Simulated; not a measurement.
# GaTh, r2SCAN: a self-consistent calculation at fixed positions

Program: an electronic-structure code (development build), plane waves with its own PAW datasets. The cell is a known structure type with other elements put in, at an estimated volume. It was generated, and needn't be a real material.

## Input

Lengths are in Å, energies in eV and positions fractional. Keys for the starting density, mixing and convergence are left out.

```yaml
crystal:
  lattice:
    - [0.0, 3.049307, 3.049307]
    - [3.049307, 0.0, 3.049307]
    - [3.049307, 3.049307, 0.0]
  atoms:
    - { symbol: Ga, position: [0.0, 0.0, 0.0] }
    - { symbol: Th, position: [0.25, 0.25, 0.25] }
kpoints:
  mp_grid: { grid: [5, 5, 5], shift: [0.0, 0.0, 0.0] }
magnetization:
  spin_polarized: false
scf:
  occupations: { method: fermi_dirac }
  lower_state_search: "off"
hamiltonian:
  pseudopotentials: { kind: paw }
  xc: r2scan
basis:
  ecutwfc: 500
```

## Result

- Free energy: -17033.0844 eV per cell, -8516.5422 eV per atom (its zero depends on the PAW datasets)
- Energy extrapolated to zero smearing: -17033.0749 eV per cell
- Valence electrons: 25
- k-points at the start of the run: 10
- Spin: not polarised

Electrons near each atom are the smooth valence density's integral over a sphere (radii in Å: Ga 1.40, Th 1.40). The spheres may overlap, only waves up to 11 Å⁻¹ are summed, and the values aren't ionic charges.

| Atom | Electrons |
|---|---|
| Ga 1 | 12.71 |
| Th 2 | 8.74 |

Long-wave Fourier components of the smooth valence density, as its integral over the cell times exp(-iG·r), in electrons:

| h k l | d, Å | Re | Im |
|---|---|---|---|
| 0 0 1 | 3.521 | 10.0 | -4.97 |
| 0 1 0 | 3.521 | 10.0 | -4.97 |
| 1 0 0 | 3.521 | 10.0 | -4.97 |
| 1 1 1 | 3.521 | 10.0 | 4.97 |
| 0 1 1 | 3.049 | 5.27 | 0.00 |
| 1 0 1 | 3.049 | 5.27 | 0.00 |
| 1 1 0 | 3.049 | 5.27 | 0.00 |
| 0 1 -1 | 2.156 | 8.75 | 0.00 |
| 1 0 -1 | 2.156 | 8.75 | 0.00 |
| 1 1 2 | 2.156 | 8.75 | 0.00 |
| 1 2 1 | 2.156 | 8.75 | 0.00 |
| 1 -1 0 | 2.156 | 8.75 | 0.00 |
| 2 1 1 | 2.156 | 8.75 | 0.00 |
| 0 1 2 | 1.839 | 6.34 | 0.54 |

This state isn't known to be the ground state.
